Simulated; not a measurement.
# LaS, a composed functional: a self-consistent calculation at fixed positions

Program: an electronic-structure code (development build), plane waves with its own PAW datasets. The cell is a known structure type with other elements put in, at an estimated volume. It was generated, and needn't be a real material.

## Input

Lengths are in Å, energies in eV and positions fractional. Keys for the starting density, mixing and convergence are left out.

```yaml
crystal:
  lattice:
    - [0.0, 2.858339, 2.858339]
    - [2.858339, 0.0, 2.858339]
    - [2.858339, 2.858339, 0.0]
  atoms:
    - { symbol: La, position: [0.5, 0.5, 0.5] }
    - { symbol: S, position: [0.0, 0.0, 0.0] }
kpoints:
  mp_grid: { grid: [5, 5, 5], shift: [0.0, 0.0, 0.0] }
magnetization:
  spin_polarized: false
scf:
  occupations: { method: fermi_dirac }
  lower_state_search: "off"
hamiltonian:
  pseudopotentials: { kind: paw }
  xc: { exchange: { b88: 0.51, rpw86: 0.49 }, correlation: lyp }
basis:
  ecutwfc: 420
```

## Result

- Free energy: -7200.8335 eV per cell, -3600.4168 eV per atom (its zero depends on the PAW datasets)
- Energy extrapolated to zero smearing: -7200.8158 eV per cell
- Valence electrons: 17
- k-points at the start of the run: 10
- Spin: not polarised

Electrons near each atom are the smooth valence density's integral over a sphere (radii in Å: La 1.40, S 1.32). The spheres may overlap, only waves up to 11 Å⁻¹ are summed, and the values aren't ionic charges.

| Atom | Electrons |
|---|---|
| La 1 | 8.34 |
| S 2 | 5.59 |

Long-wave Fourier components of the smooth valence density, as its integral over the cell times exp(-iG·r), in electrons:

| h k l | d, Å | Re | Im |
|---|---|---|---|
| 0 0 1 | 3.300 | -1.54 | 0.00 |
| 0 1 0 | 3.300 | -1.54 | 0.00 |
| 1 0 0 | 3.300 | -1.54 | 0.00 |
| 1 1 1 | 3.300 | -1.54 | 0.00 |
| 0 1 1 | 2.858 | 6.21 | 0.00 |
| 1 0 1 | 2.858 | 6.21 | 0.00 |
| 1 1 0 | 2.858 | 6.21 | 0.00 |
| 0 1 -1 | 2.021 | 2.35 | 0.00 |
| 1 0 -1 | 2.021 | 2.35 | 0.00 |
| 1 1 2 | 2.021 | 2.35 | 0.00 |
| 1 2 1 | 2.021 | 2.35 | 0.00 |
| 1 -1 0 | 2.021 | 2.35 | 0.00 |
| 2 1 1 | 2.021 | 2.35 | 0.00 |
| 0 1 2 | 1.724 | -0.39 | 0.00 |

This state isn't known to be the ground state.
